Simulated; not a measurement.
# O4Cl2Cd2Bi2, a composed functional: a self-consistent calculation at fixed positions

Program: an electronic-structure code (development build), plane waves with its own PAW datasets. The cell matches entry 2012362 of the Crystallography Open Database, at 1.036 times its volume per atom.

## Input

Lengths are in Å, energies in eV and positions fractional. Keys for the starting density, mixing and convergence are left out.

```yaml
crystal:
  lattice:
    - [7.679061, 0.0, 0.0]
    - [0.0, 4.18949, 0.0]
    - [-1.225626, 0.0, 6.008548]
  atoms:
    - { symbol: O, position: [0.864, 0.25, 0.513] }
    - { symbol: O, position: [0.136, 0.75, 0.487] }
    - { symbol: O, position: [0.4, 0.25, 0.555] }
    - { symbol: O, position: [0.6, 0.75, 0.445] }
    - { symbol: Cl, position: [0.8182, 0.75, 0.036] }
    - { symbol: Cl, position: [0.1818, 0.25, 0.964] }
    - { symbol: Cd, position: [0.9092, 0.75, 0.6637] }
    - { symbol: Cd, position: [0.0908, 0.25, 0.3363] }
    - { symbol: Bi, position: [0.5954, 0.25, 0.3101] }
    - { symbol: Bi, position: [0.4046, 0.75, 0.6899] }
kpoints:
  mp_grid: { grid: [3, 4, 3], shift: [0.5, 0.0, 0.5] }
magnetization:
  spin_polarized: false
scf:
  occupations: { method: fermi_dirac }
  lower_state_search: "off"
hamiltonian:
  pseudopotentials: { kind: paw }
  xc: { exchange: { rpw86: 0.82, slater: 0.18 }, correlation: pbesol }
basis:
  ecutwfc: 420
```

## Result

- Free energy: -45807.4628 eV per cell, -4580.7463 eV per atom (its zero depends on the PAW datasets)
- Energy extrapolated to zero smearing: -45807.4628 eV per cell
- Valence electrons: 108
- k-points at the start of the run: 15
- Spin: not polarised

Electrons near each atom are the smooth valence density's integral over a sphere (radii in Å: O 0.95, Cl 1.28, Cd 1.40, Bi 1.40). The spheres may overlap, only waves up to 11 Å⁻¹ are summed, and the values aren't ionic charges.

| Atom | Electrons |
|---|---|
| O 1 | 5.62 |
| O 2 | 5.62 |
| O 3 | 5.65 |
| O 4 | 5.65 |
| Cl 5 | 6.19 |
| Cl 6 | 6.19 |
| Cd 7 | 18.67 |
| Cd 8 | 18.67 |
| Bi 9 | 12.71 |
| Bi 10 | 12.71 |

Long-wave Fourier components of the smooth valence density, as the integral over the cell of the density times exp(-iG·r), in electrons:

| h k l | d, Å | Re | Im |
|---|---|---|---|
| 1 0 0 | 7.524 | 13.0 | 0.00 |
| 0 0 1 | 6.008 | -37.7 | 0.00 |
| 1 0 -1 | 5.233 | -2.21 | 0.00 |
| 1 0 1 | 4.295 | -2.95 | 0.00 |
| 2 0 0 | 3.762 | 15.4 | 0.00 |
| 1 1 0 | 3.660 | -12.1 | 0.00 |
| 1 -1 0 | 3.660 | 12.1 | 0.00 |
| 2 0 -1 | 3.521 | 25.5 | 0.00 |
| 0 1 1 | 3.437 | -35.5 | 0.00 |
| 0 1 -1 | 3.437 | 35.5 | 0.00 |
| 1 1 -1 | 3.270 | 4.20 | 0.00 |
| 1 -1 -1 | 3.270 | -4.20 | 0.00 |
| 1 0 -2 | 3.005 | -5.57 | 0.00 |
| 0 0 2 | 3.004 | -1.88 | 0.00 |

This state isn't known to be the ground state.
